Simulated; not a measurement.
# MgGa2Te4, RPBE: a self-consistent calculation at fixed positions

Program: an electronic-structure code (development build), plane waves with its own PAW datasets. The cell is a slab in vacuum. It was generated, and needn't be a real material.

## Input

Lengths are in Å, energies in eV and positions fractional. Keys for the starting density, mixing and convergence are left out.

```yaml
crystal:
  lattice:
    - [7.43647, 0.0, 0.0]
    - [-1.948565, 7.036799, 0.0]
    - [0.0, 0.0, 14.925935]
  atoms:
    - { symbol: Mg, position: [0.881614, 0.104422, 0.079134] }
    - { symbol: Ga, position: [0.402635, 0.118212, 0.217267] }
    - { symbol: Ga, position: [0.376277, 0.625704, 0.065254] }
    - { symbol: Te, position: [0.059418, 0.529088, 0.060298] }
    - { symbol: Te, position: [0.012157, 0.001349, 0.214371] }
    - { symbol: Te, position: [0.438334, 0.958754, 0.082086] }
    - { symbol: Te, position: [0.536266, 0.492565, 0.199096] }
kpoints:
  mp_grid: { grid: [3, 3, 1], shift: [0.0, 0.5, 0.0] }
magnetization:
  spin_polarized: false
scf:
  occupations: { method: fermi_dirac }
  lower_state_search: "off"
hamiltonian:
  pseudopotentials: { kind: paw }
  xc: rpbe
basis:
  ecutwfc: 420
```

## Result

- Free energy: -37457.8394 eV per cell, -5351.1199 eV per atom (its zero depends on the PAW datasets)
- Energy extrapolated to zero smearing: -37457.7891 eV per cell
- Valence electrons: 100
- k-points at the start of the run: 5
- Spin: not polarised

Electrons near each atom are the smooth valence density's integral over a sphere (radii in Å: Mg 1.40, Ga 1.40, Te 1.40). The spheres may overlap, only waves up to 11 Å⁻¹ are summed, and the values aren't ionic charges.

| Atom | Electrons |
|---|---|
| Mg 1 | 8.85 |
| Ga 2 | 11.94 |
| Ga 3 | 12.35 |
| Te 4 | 14.20 |
| Te 5 | 14.14 |
| Te 6 | 14.28 |
| Te 7 | 14.08 |

Long-wave Fourier components of the smooth valence density, as the integral over the cell of the density times exp(-iG·r), in electrons:

| h k l | d, Å | Re | Im |
|---|---|---|---|
| 0 0 1 | 14.926 | 59.2 | -65.7 |
| 0 0 2 | 7.463 | -4.70 | -58.6 |
| 1 0 0 | 7.167 | -10.9 | -17.7 |
| 0 1 0 | 7.037 | 7.04 | 0.41 |
| 1 0 1 | 6.461 | -13.7 | -2.07 |
| 1 0 -1 | 6.461 | 5.35 | -22.6 |
| 0 1 1 | 6.365 | -7.10 | -3.92 |
| 0 1 -1 | 6.365 | 2.95 | 16.9 |
| 1 -1 0 | 5.864 | -1.09 | 5.07 |
| 1 -1 1 | 5.458 | -22.3 | 2.61 |
| 1 -1 -1 | 5.458 | -9.62 | 27.2 |
| 1 0 2 | 5.169 | -2.41 | 4.31 |
| 1 0 -2 | 5.169 | 16.9 | -12.1 |
| 0 1 2 | 5.120 | -11.0 | 10.4 |

This state isn't known to be the ground state.
